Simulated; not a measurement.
# Dy2H4, LDA +U: a self-consistent calculation at fixed positions

Program: an electronic-structure code (development build), plane waves with its own PAW datasets. The cell is a known structure type with other elements put in, at an estimated volume. It was generated, and needn't be a real material.

## Input

Lengths are in Å, energies in eV and positions fractional. Keys for the starting density, mixing and convergence are left out.

```yaml
crystal:
  lattice:
    - [-4.04781337, 4.04781337, 4.96597487]
    - [2.02390668, -2.02390668, 2.48298744]
    - [2.02390668, 2.02390668, -2.48298744]
  atoms:
    - { symbol: Dy, position: [0.0, 0.0, 0.0], spin: 5.0 }
    - { symbol: Dy, position: [0.5, 0.0, 0.0], spin: -5.0 }
    - { symbol: H, position: [0.375, 0.25, 0.5], spin: 0.0 }
    - { symbol: H, position: [0.875, 0.25, 0.5], spin: 0.0 }
    - { symbol: H, position: [0.125, 0.75, 0.5], spin: 0.0 }
    - { symbol: H, position: [0.625, 0.75, 0.5], spin: 0.0 }
kpoints:
  mp_grid: { grid: [3, 6, 6], shift: [0.0, 0.0, 0.0] }
magnetization:
  spin_polarized: true
scf:
  occupations: { method: tetrahedron }
hamiltonian:
  pseudopotentials: { kind: paw }
  xc: lda
  hubbard:
    projectors: all-electron-ortho-atomic
    sites: [{ species: Dy, l: f, u_eff: 7.06 }]
basis:
  ecutwfc: 420
```

## Result

- Free energy: -20845.2939 eV per cell, -3474.2156 eV per atom (its zero depends on the PAW datasets)
- Valence electrons: 44
- k-points at the start of the run: 56 (the crystal's symmetry wasn't imposed)
- Spin: collinear
- Total spin moment of the cell: about 0.0 μB

Electrons near each atom are the smooth valence density's integral over a sphere (radii in Å: Dy 1.40, H 0.66). The spheres may overlap, only waves up to 11 Å⁻¹ are summed, and the values aren't ionic charges. The spin moments are the program's own, from other spheres that don't overlap.

| Atom | Electrons | Spin moment, μB |
|---|---|---|
| Dy 1 | 17.63 | 4.99 |
| Dy 2 | 17.63 | -4.99 |
| H 3 | 0.63 | 0.00 |
| H 4 | 0.63 | 0.00 |
| H 5 | 0.63 | 0.00 |
| H 6 | 0.63 | 0.00 |

Long-wave Fourier components of the smooth valence density, as the integral over the cell of the density times exp(-iG·r), in electrons:

| h k l | d, Å | Re | Im |
|---|---|---|---|
| 0 1 -1 | 3.138 | 25.6 | 0.00 |
| 2 0 0 | 3.138 | 25.6 | 0.00 |
| 2 0 -1 | 3.138 | 25.6 | 0.00 |
| 0 1 0 | 3.138 | 25.6 | 0.00 |
| 2 -1 0 | 2.862 | 21.3 | 0.00 |
| 0 0 1 | 2.862 | 21.3 | 0.00 |
| 2 1 -1 | 2.483 | 19.1 | 0.00 |
| 2 -1 1 | 2.024 | 19.1 | 0.00 |
| 2 -1 -1 | 2.024 | 19.1 | 0.00 |
| 4 0 -1 | 1.876 | 17.3 | 0.00 |
| 2 1 -2 | 1.876 | 17.3 | 0.00 |
| 0 2 -1 | 1.876 | 17.3 | 0.00 |
| 2 1 0 | 1.876 | 17.3 | 0.00 |
| 4 -1 0 | 1.701 | 13.5 | 0.00 |

This state isn't known to be the ground state. An open f shell has many self-consistent states, and a run often ends in a higher one.
